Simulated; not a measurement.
# Br2Sr, a composed functional: a self-consistent calculation at fixed positions

Program: an electronic-structure code (development build), plane waves with its own PAW datasets. The cell is a known structure type with other elements put in, at an estimated volume. It was generated, and needn't be a real material.

## Input

Lengths are in Å, energies in eV and positions fractional. Keys for the starting density, mixing and convergence are left out.

```yaml
crystal:
  lattice:
    - [2.304084, 3.990788, 0.0]
    - [-2.304084, 3.990788, 0.0]
    - [0.0, 0.0, 4.959578]
  atoms:
    - { symbol: Br, position: [0.3333, 0.3334, 0.5] }
    - { symbol: Br, position: [0.6666, 0.6667, 0.5] }
    - { symbol: Sr, position: [0.0, 0.0, 0.0] }
kpoints:
  mp_grid: { grid: [5, 5, 4], shift: [0.0, 0.0, 0.5] }
magnetization:
  spin_polarized: false
scf:
  occupations: { method: cold, width: 0.0185 }
  lower_state_search: "off"
hamiltonian:
  pseudopotentials: { kind: paw }
  xc: { exchange: r2scan, correlation: pbe }
basis:
  ecutwfc: 500
```

## Result

- Free energy: -9141.1380 eV per cell, -3047.0460 eV per atom (its zero depends on the PAW datasets)
- Energy extrapolated to zero smearing: -9141.1375 eV per cell
- Valence electrons: 24
- k-points at the start of the run: 18
- Spin: not polarised

Electrons near each atom are the smooth valence density's integral over a sphere (radii in Å: Br 1.40, Sr 1.40). The spheres may overlap, only waves up to 11 Å⁻¹ are summed, and the values aren't ionic charges.

| Atom | Electrons |
|---|---|
| Br 1 | 6.27 |
| Br 2 | 6.27 |
| Sr 3 | 7.87 |

Long-wave Fourier components of the smooth valence density, as its integral over the cell times exp(-iG·r), in electrons:

| h k l | d, Å | Re | Im |
|---|---|---|---|
| 0 0 1 | 4.960 | -3.51 | 0.00 |
| 0 1 0 | 3.991 | 1.66 | 0.00 |
| 1 0 0 | 3.991 | 1.66 | 0.00 |
| 1 1 0 | 3.991 | 1.66 | 0.00 |
| 0 1 1 | 3.109 | 7.83 | 0.00 |
| 0 1 -1 | 3.109 | 7.83 | 0.00 |
| 1 0 1 | 3.109 | 7.83 | 0.00 |
| 1 0 -1 | 3.109 | 7.83 | 0.00 |
| 1 1 1 | 3.109 | 7.83 | 0.00 |
| 1 1 -1 | 3.109 | 7.83 | 0.00 |
| 0 0 2 | 2.480 | 7.15 | 0.00 |
| 1 -1 0 | 2.304 | 6.09 | 0.00 |
| 1 2 0 | 2.304 | 6.09 | 0.00 |
| 2 1 0 | 2.304 | 6.09 | 0.00 |

This state isn't known to be the ground state.
